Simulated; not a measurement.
# Hg2Ce2Cs2Se6Sb, a composed functional: a self-consistent calculation at fixed positions

Program: an electronic-structure code (development build), plane waves with its own PAW datasets. The cell is a crystal's, with a point defect. It was generated, and needn't be a real material.

## Input

Lengths are in Å, energies in eV and positions fractional. Keys for the starting density, mixing and convergence are left out.

```yaml
crystal:
  lattice:
    - [4.52538, 0.107753, 0.05132]
    - [2.068403, -8.087404, 0.055423]
    - [-0.13284, 0.042727, -11.249855]
  atoms:
    - { symbol: Hg, position: [0.397617, 0.097899, 0.760164] }
    - { symbol: Hg, position: [0.568064, 0.868777, 0.236172] }
    - { symbol: Ce, position: [0.966214, 0.99738, 0.009262] }
    - { symbol: Ce, position: [0.056684, 0.99117, 0.487176] }
    - { symbol: Cs, position: [0.719016, 0.504503, 0.754367] }
    - { symbol: Cs, position: [0.240533, 0.490444, 0.250306] }
    - { symbol: Se, position: [0.344214, 0.237403, 0.954516] }
    - { symbol: Se, position: [0.644962, 0.746811, 0.417688] }
    - { symbol: Se, position: [0.675591, 0.765001, 0.021674] }
    - { symbol: Se, position: [0.293643, 0.254052, 0.569642] }
    - { symbol: Se, position: [0.054406, 0.865991, 0.735934] }
    - { symbol: Se, position: [0.9501, 0.130472, 0.251789] }
    - { symbol: Sb, position: [0.199981, 0.654936, 0.980339] }
kpoints:
  mp_grid: { grid: [4, 3, 2], shift: [0.0, 0.0, 0.0] }
magnetization:
  spin_polarized: false
scf:
  occupations: { method: fermi_dirac, width: 0.0219 }
  lower_state_search: "off"
hamiltonian:
  pseudopotentials: { kind: paw }
  xc: { exchange: { pbe: 0.51, rpw86: 0.49 }, correlation: pbe }
basis:
  ecutwfc: 420
```

## Result

- Free energy: -91740.4277 eV per cell, -7056.9560 eV per atom (its zero depends on the PAW datasets)
- Energy extrapolated to zero smearing: -91740.4016 eV per cell
- Valence electrons: 193
- k-points at the start of the run: 14
- Spin: not polarised

Electrons near each atom are the smooth valence density's integral over a sphere (radii in Å: Hg 1.40, Ce 1.40, Cs 1.40, Se 1.40, Sb 1.40). The spheres may overlap, only waves up to 11 Å⁻¹ are summed, and the values aren't ionic charges.

| Atom | Electrons |
|---|---|
| Hg 1 | 18.68 |
| Hg 2 | 18.79 |
| Ce 3 | 9.47 |
| Ce 4 | 9.27 |
| Cs 5 | 6.70 |
| Cs 6 | 6.70 |
| Se 7 | 15.08 |
| Se 8 | 15.23 |
| Se 9 | 15.44 |
| Se 10 | 15.06 |
| Se 11 | 14.96 |
| Se 12 | 15.00 |
| Sb 13 | 13.42 |

Long-wave Fourier components of the smooth valence density, as its integral over the cell times exp(-iG·r), in electrons:

| h k l | d, Å | Re | Im |
|---|---|---|---|
| 0 0 1 | 11.247 | 18.5 | 1.41 |
| 0 1 0 | 8.134 | 47.8 | 14.9 |
| 0 1 -1 | 6.617 | -22.8 | 11.0 |
| 0 1 1 | 6.565 | 16.0 | 11.1 |
| 0 0 2 | 5.624 | -3.28 | 6.01 |
| 0 1 -2 | 4.644 | -12.3 | 10.4 |
| 0 1 2 | 4.608 | -28.8 | 4.45 |
| 1 0 0 | 4.410 | -9.98 | -17.0 |
| 1 1 0 | 4.303 | -32.3 | -0.63 |
| 1 0 -1 | 4.135 | -32.4 | -3.68 |
| 1 0 1 | 4.077 | 28.1 | -1.75 |
| 0 2 0 | 4.067 | -30.4 | -7.56 |
| 1 1 -1 | 4.052 | 18.4 | 17.9 |
| 1 1 1 | 3.986 | -16.6 | 14.2 |

This state isn't known to be the ground state.
